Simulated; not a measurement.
# NdO6C3H3, PBE: a self-consistent calculation at fixed positions

Program: an electronic-structure code (development build), plane waves with its own PAW datasets. The cell is a known structure type with other elements put in, then strained and with its atoms displaced. It was generated, and needn't be a real material.

## Input

Lengths are in Å, energies in eV and positions fractional. Keys for the starting density, mixing and convergence are left out.

```yaml
crystal:
  lattice:
    - [5.470592, 3.076534, 1.366028]
    - [-5.488376, 3.13263, 1.309112]
    - [0.039689, -6.178588, 1.268794]
  atoms:
    - { symbol: Nd, position: [0.143362, 0.164457, 0.154529] }
    - { symbol: O, position: [0.740401, 0.480942, 0.746869] }
    - { symbol: O, position: [0.717998, 0.721454, 0.463173] }
    - { symbol: O, position: [0.483202, 0.736211, 0.733985] }
    - { symbol: O, position: [0.049667, 0.455561, 0.041998] }
    - { symbol: O, position: [0.040258, 0.047552, 0.454486] }
    - { symbol: O, position: [0.440571, 0.044843, 0.028294] }
    - { symbol: C, position: [0.770726, 0.321384, 0.777671] }
    - { symbol: C, position: [0.759833, 0.760141, 0.297221] }
    - { symbol: C, position: [0.294509, 0.762448, 0.755708] }
    - { symbol: H, position: [0.579056, 0.059649, 0.581343] }
    - { symbol: H, position: [0.540855, 0.534488, 0.032766] }
    - { symbol: H, position: [0.033062, 0.547954, 0.55252] }
kpoints:
  mp_grid: { grid: [5, 5, 5], shift: [0.5, 0.5, 0.0] }
magnetization:
  spin_polarized: false
scf:
  occupations: { method: fermi_dirac }
  lower_state_search: "off"
hamiltonian:
  pseudopotentials: { kind: paw }
  xc: pbe
basis:
  ecutwfc: 420
```

## Result

- Free energy: -11535.9877 eV per cell, -887.3837 eV per atom (its zero depends on the PAW datasets)
- Energy extrapolated to zero smearing: -11535.6692 eV per cell
- Valence electrons: 65
- k-points at the start of the run: 63
- Spin: not polarised

Electrons near each atom are the smooth valence density's integral over a sphere (radii in Å: Nd 1.40, O 0.95, C 1.06, H 0.66). The spheres may overlap, only waves up to 11 Å⁻¹ are summed, and the values aren't ionic charges.

| Atom | Electrons |
|---|---|
| Nd 1 | 11.35 |
| O 2 | 6.05 |
| O 3 | 5.96 |
| O 4 | 5.87 |
| O 5 | 5.98 |
| O 6 | 5.97 |
| O 7 | 5.98 |
| C 8 | 6.01 |
| C 9 | 5.71 |
| C 10 | 5.52 |
| H 11 | 1.09 |
| H 12 | 1.07 |
| H 13 | 1.07 |

Long-wave Fourier components of the smooth valence density, as the integral over the cell of the density times exp(-iG·r), in electrons:

| h k l | d, Å | Re | Im |
|---|---|---|---|
| 1 -1 0 | 5.479 | 8.32 | 1.16 |
| 0 1 -1 | 5.413 | 7.46 | -1.23 |
| 1 0 -1 | 5.364 | 8.07 | 0.76 |
| 1 0 0 | 3.658 | 2.79 | 1.38 |
| 0 1 0 | 3.639 | 1.08 | 0.96 |
| 0 0 1 | 3.610 | 3.13 | 1.60 |
| 1 -2 1 | 3.160 | -6.61 | 2.98 |
| 2 -1 -1 | 3.131 | -7.11 | -0.55 |
| 1 1 -2 | 3.094 | -7.57 | 2.97 |
| 1 -1 1 | 3.034 | -9.88 | -13.8 |
| 1 1 -1 | 3.028 | -11.4 | -11.4 |
| 1 -1 -1 | 2.995 | -12.2 | 12.6 |
| 2 -2 0 | 2.740 | 15.4 | 2.91 |
| 0 2 -2 | 2.706 | 16.3 | -2.36 |

This state isn't known to be the ground state. Spin polarisation was switched off, and a magnetic state may lie much lower.
